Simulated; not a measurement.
# TlCs2Cl4O2, a composed functional: a self-consistent calculation at fixed positions

Program: an electronic-structure code (development build), plane waves with its own PAW datasets. The cell is a known structure type with other elements put in, then strained and with its atoms displaced. It was generated, and needn't be a real material.

## Input

Lengths are in Å, energies in eV and positions fractional. Keys for the starting density, mixing and convergence are left out.

```yaml
crystal:
  lattice:
    - [6.013619, 3.780778, 0.126768]
    - [6.069578, -3.867293, 0.230721]
    - [0.484113, 0.072628, -5.651488]
  atoms:
    - { symbol: Tl, position: [0.012993, 0.99126, 0.022074] }
    - { symbol: Cs, position: [0.337166, 0.345379, 0.320552] }
    - { symbol: Cs, position: [0.661891, 0.662432, 0.710498] }
    - { symbol: Cl, position: [0.649081, 0.127295, 0.795436] }
    - { symbol: Cl, position: [0.855136, 0.364273, 0.211268] }
    - { symbol: Cl, position: [0.344704, 0.856619, 0.238293] }
    - { symbol: Cl, position: [0.134123, 0.642462, 0.778868] }
    - { symbol: O, position: [0.125113, 0.096179, 0.762973] }
    - { symbol: O, position: [0.873256, 0.894457, 0.239537] }
kpoints:
  mp_grid: { grid: [3, 3, 3], shift: [0.0, 0.5, 0.0] }
magnetization:
  spin_polarized: false
scf:
  occupations: { method: fermi_dirac }
  lower_state_search: "off"
hamiltonian:
  pseudopotentials: { kind: paw }
  xc: { exchange: rpw86, correlation: lyp }
basis:
  ecutwfc: 420
```

## Result

- Free energy: -28487.6131 eV per cell, -3165.2903 eV per atom (its zero depends on the PAW datasets)
- Energy extrapolated to zero smearing: -28487.4038 eV per cell
- Valence electrons: 71
- k-points at the start of the run: 14
- Spin: not polarised

Electrons near each atom are the smooth valence density's integral over a sphere (radii in Å: Tl 1.40, Cs 1.40, Cl 1.28, O 0.95). The spheres may overlap, only waves up to 11 Å⁻¹ are summed, and the values aren't ionic charges.

| Atom | Electrons |
|---|---|
| Tl 1 | 11.82 |
| Cs 2 | 6.65 |
| Cs 3 | 6.66 |
| Cl 4 | 6.10 |
| Cl 5 | 6.13 |
| Cl 6 | 6.16 |
| Cl 7 | 6.13 |
| O 8 | 5.44 |
| O 9 | 5.50 |

Long-wave Fourier components of the smooth valence density, as its integral over the cell times exp(-iG·r), in electrons:

| h k l | d, Å | Re | Im |
|---|---|---|---|
| 0 1 0 | 6.507 | 12.9 | 1.61 |
| 1 0 0 | 6.411 | 12.5 | -0.72 |
| 1 1 0 | 6.034 | 11.5 | 0.13 |
| 0 0 1 | 5.662 | 11.3 | -1.14 |
| 1 0 1 | 4.358 | 10.3 | -0.04 |
| 0 1 1 | 4.287 | 9.34 | -0.44 |
| 0 1 -1 | 4.255 | 12.8 | 0.93 |
| 1 1 1 | 4.250 | 10.6 | -2.45 |
| 1 0 -1 | 4.138 | 12.1 | 2.21 |
| 1 1 -1 | 4.018 | 10.9 | 1.53 |
| 1 -1 0 | 3.823 | 8.54 | -1.36 |
| 1 2 0 | 3.584 | 11.4 | 0.55 |
| 2 1 0 | 3.536 | 9.34 | -1.59 |
| 0 2 0 | 3.253 | 4.80 | 1.09 |

This state isn't known to be the ground state.
